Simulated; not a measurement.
# Pr2Sm2Se6, PBE +U: a self-consistent calculation at fixed positions

Program: an electronic-structure code (development build), plane waves with its own PAW datasets. The cell is a known structure type with other elements put in, at an estimated volume. It was generated, and needn't be a real material.

## Input

Lengths are in Å, energies in eV and positions fractional. Keys for the starting density, mixing and convergence are left out.

```yaml
crystal:
  lattice:
    - [4.07138795, 0.0, 0.0]
    - [2.03569398, -6.61041396, 0.0]
    - [0.0, 0.0, -10.0029003]
  atoms:
    - { symbol: Pr, position: [0.0, 0.0, 0.0], spin: 2.0 }
    - { symbol: Pr, position: [0.0, 0.0, 0.5], spin: -2.0 }
    - { symbol: Sm, position: [0.74821, 0.50358, 0.75], spin: 5.0 }
    - { symbol: Sm, position: [0.25179, 0.49642, 0.25], spin: -5.0 }
    - { symbol: Se, position: [0.08601, 0.82798, 0.75] }
    - { symbol: Se, position: [0.91399, 0.17202, 0.25] }
    - { symbol: Se, position: [0.35619, 0.28762, 0.93755] }
    - { symbol: Se, position: [0.64381, 0.71238, 0.43755] }
    - { symbol: Se, position: [0.64381, 0.71238, 0.06245] }
    - { symbol: Se, position: [0.35619, 0.28762, 0.56245] }
kpoints:
  mp_grid: { grid: [5, 3, 2], shift: [0.5, 0.0, 0.5] }
magnetization:
  spin_polarized: true
scf:
  occupations: { method: fermi_dirac }
hamiltonian:
  pseudopotentials: { kind: paw }
  xc: pbe
  hubbard:
    projectors: all-electron-ortho-atomic
    sites:
      - { species: Pr, l: f, u_eff: 6.11 }
      - { species: Sm, l: f, u_eff: 5.97 }
basis:
  ecutwfc: 420
```

## Result

- Free energy: -63186.1539 eV per cell, -6318.6154 eV per atom (its zero depends on the PAW datasets)
- Energy extrapolated to zero smearing: -63186.0691 eV per cell
- Valence electrons: 154
- k-points at the start of the run: 15
- Spin: collinear
- Total spin moment of the cell: about 0.0 μB

Electrons near each atom are the smooth valence density's integral over a sphere (radii in Å: Pr 1.40, Sm 1.40, Se 1.40). The spheres may overlap, only waves up to 11 Å⁻¹ are summed, and the values aren't ionic charges. The spin moments are the program's own, from other spheres that don't overlap.

| Atom | Electrons | Spin moment, μB |
|---|---|---|
| Pr 1 | 10.45 | 1.96 |
| Pr 2 | 10.45 | -1.96 |
| Sm 3 | 13.52 | 5.25 |
| Sm 4 | 13.53 | -5.26 |
| Se 5 | 15.22 | -0.03 |
| Se 6 | 15.22 | 0.03 |
| Se 7 | 15.10 | -0.02 |
| Se 8 | 15.10 | 0.03 |
| Se 9 | 15.10 | 0.00 |
| Se 10 | 15.10 | 0.00 |

Long-wave Fourier components of the smooth valence density, as its integral over the cell times exp(-iG·r), in electrons:

| h k l | d, Å | Re | Im |
|---|---|---|---|
| 0 1 0 | 6.610 | -5.96 | 0.00 |
| 0 1 1 | 5.515 | -4.57 | 0.00 |
| 0 1 -1 | 5.515 | 4.56 | 0.00 |
| 0 0 2 | 5.002 | 5.32 | 0.00 |
| 0 1 2 | 3.989 | 16.4 | 0.00 |
| 0 1 -2 | 3.989 | 16.4 | 0.00 |
| 1 0 0 | 3.891 | 5.15 | 0.00 |
| 1 1 0 | 3.891 | 5.16 | 0.00 |
| 1 0 1 | 3.626 | 7.16 | 0.00 |
| 1 0 -1 | 3.626 | -7.15 | 0.00 |
| 1 1 1 | 3.626 | -7.15 | 0.00 |
| 1 1 -1 | 3.626 | 7.16 | 0.00 |
| 0 2 0 | 3.305 | -22.9 | 0.00 |
| 0 2 1 | 3.138 | -25.7 | 0.00 |

This state isn't known to be the ground state. An open f shell has many self-consistent states, and a run often ends in a higher one.
